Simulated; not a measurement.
# Os2P4, r2SCAN: a self-consistent calculation at fixed positions

Program: an electronic-structure code (development build), plane waves with its own PAW datasets. The cell is a slab in vacuum. It was generated, and needn't be a real material.

## Input

Lengths are in Å, energies in eV and positions fractional. Keys for the starting density, mixing and convergence are left out.

```yaml
crystal:
  lattice:
    - [2.940852, 0.0, 0.0]
    - [0.006094, 5.12942, 0.0]
    - [0.0, 0.0, 15.739799]
  atoms:
    - { symbol: Os, position: [0.026508, 0.998324, 0.217899] }
    - { symbol: Os, position: [0.490488, 0.509908, 0.027908] }
    - { symbol: P, position: [0.002607, 0.137453, 0.36353] }
    - { symbol: P, position: [0.026922, 0.827955, 0.076207] }
    - { symbol: P, position: [0.525658, 0.640625, 0.272127] }
    - { symbol: P, position: [0.477686, 0.322431, 0.166232] }
kpoints:
  mp_grid: { grid: [6, 4, 1], shift: [0.0, 0.0, 0.0] }
magnetization:
  spin_polarized: false
scf:
  occupations: { method: fermi_dirac }
  lower_state_search: "off"
hamiltonian:
  pseudopotentials: { kind: paw }
  xc: r2scan
basis:
  ecutwfc: 500
```

## Result

- Free energy: -25828.3933 eV per cell, -4304.7322 eV per atom (its zero depends on the PAW datasets)
- Energy extrapolated to zero smearing: -25828.3251 eV per cell
- Valence electrons: 52
- k-points at the start of the run: 14
- Spin: not polarised

Electrons near each atom are the smooth valence density's integral over a sphere (radii in Å: Os 1.40, P 1.39). The spheres may overlap, only waves up to 11 Å⁻¹ are summed, and the values aren't ionic charges.

| Atom | Electrons |
|---|---|
| Os 1 | 15.18 |
| Os 2 | 14.89 |
| P 3 | 4.08 |
| P 4 | 4.81 |
| P 5 | 4.46 |
| P 6 | 4.95 |

Long-wave Fourier components of the smooth valence density, as the integral over the cell of the density times exp(-iG·r), in electrons:

| h k l | d, Å | Re | Im |
|---|---|---|---|
| 0 0 1 | 15.740 | 21.4 | -32.8 |
| 0 0 2 | 7.870 | -4.07 | -12.6 |
| 0 0 3 | 5.247 | 5.17 | 1.86 |
| 0 1 0 | 5.129 | 0.19 | 0.96 |
| 0 1 1 | 4.877 | -10.7 | -5.88 |
| 0 1 -1 | 4.877 | -10.1 | 12.5 |
| 0 1 2 | 4.297 | -17.4 | 2.47 |
| 0 1 -2 | 4.297 | -21.0 | 0.73 |
| 0 0 4 | 3.935 | 13.9 | -1.72 |
| 0 1 3 | 3.668 | -13.8 | 13.4 |
| 0 1 -3 | 3.668 | -13.3 | -8.86 |
| 0 0 5 | 3.148 | 13.1 | -12.0 |
| 0 1 4 | 3.122 | 1.06 | 15.3 |
| 0 1 -4 | 3.122 | -6.25 | -8.47 |

This state isn't known to be the ground state.
